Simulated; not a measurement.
# O3Ga2Rb2, a composed functional: a self-consistent calculation at fixed positions

Program: an electronic-structure code (development build), plane waves with its own PAW datasets. The cell is a known structure type with other elements put in, then strained and with its atoms displaced. It was generated, and needn't be a real material.

## Input

Lengths are in Å, energies in eV and positions fractional. Keys for the starting density, mixing and convergence are left out.

```yaml
crystal:
  lattice:
    - [2.86442, 4.984795, -0.031604]
    - [-2.961841, 5.041041, -0.069151]
    - [0.063528, -3.390054, 4.984133]
  atoms:
    - { symbol: O, position: [0.002379, 0.000872, 0.513849] }
    - { symbol: O, position: [0.510134, 0.990909, 0.482194] }
    - { symbol: O, position: [0.98557, 0.520849, 0.496784] }
    - { symbol: Ga, position: [0.215803, 0.218501, 0.703084] }
    - { symbol: Ga, position: [0.772405, 0.740089, 0.300136] }
    - { symbol: Rb, position: [0.007932, 0.99675, 0.007078] }
    - { symbol: Rb, position: [0.49506, 0.476051, 0.478036] }
kpoints:
  mp_grid: { grid: [4, 4, 4], shift: [0.0, 0.5, 0.0] }
magnetization:
  spin_polarized: false
scf:
  occupations: { method: fermi_dirac }
  lower_state_search: "off"
hamiltonian:
  pseudopotentials: { kind: paw }
  xc: { exchange: rpbe, correlation: none }
basis:
  ecutwfc: 420
```

## Result

- Free energy: -15629.9254 eV per cell, -2232.8465 eV per atom (its zero depends on the PAW datasets)
- Energy extrapolated to zero smearing: -15629.9034 eV per cell
- Valence electrons: 62
- k-points at the start of the run: 32
- Spin: not polarised

Electrons near each atom are the smooth valence density's integral over a sphere (radii in Å: O 0.95, Ga 1.40, Rb 1.40). The spheres may overlap, only waves up to 11 Å⁻¹ are summed, and the values aren't ionic charges.

| Atom | Electrons |
|---|---|
| O 1 | 5.70 |
| O 2 | 5.63 |
| O 3 | 5.69 |
| Ga 4 | 12.34 |
| Ga 5 | 12.81 |
| Rb 6 | 7.48 |
| Rb 7 | 7.49 |

Long-wave Fourier components of the smooth valence density, as its integral over the cell times exp(-iG·r), in electrons:

| h k l | d, Å | Re | Im |
|---|---|---|---|
| 0 0 1 | 4.949 | -23.2 | -1.35 |
| 1 1 -1 | 4.777 | 6.79 | -1.26 |
| 0 1 0 | 4.775 | 7.08 | 0.31 |
| 1 0 0 | 4.736 | 9.30 | 0.33 |
| 0 1 -1 | 4.233 | -13.8 | -3.37 |
| 1 0 -1 | 4.143 | -14.4 | -3.34 |
| 1 1 0 | 4.117 | -13.7 | -2.29 |
| 1 1 -2 | 3.011 | 20.5 | 5.16 |
| 1 0 1 | 2.981 | 19.7 | 0.87 |
| 0 1 1 | 2.968 | 20.2 | 2.18 |
| 1 2 -1 | 2.922 | 20.5 | 6.60 |
| 1 -1 0 | 2.913 | 21.2 | -2.88 |
| 2 1 -1 | 2.874 | 20.6 | 4.58 |
| 0 1 -2 | 2.587 | 12.1 | 2.77 |

This state isn't known to be the ground state.
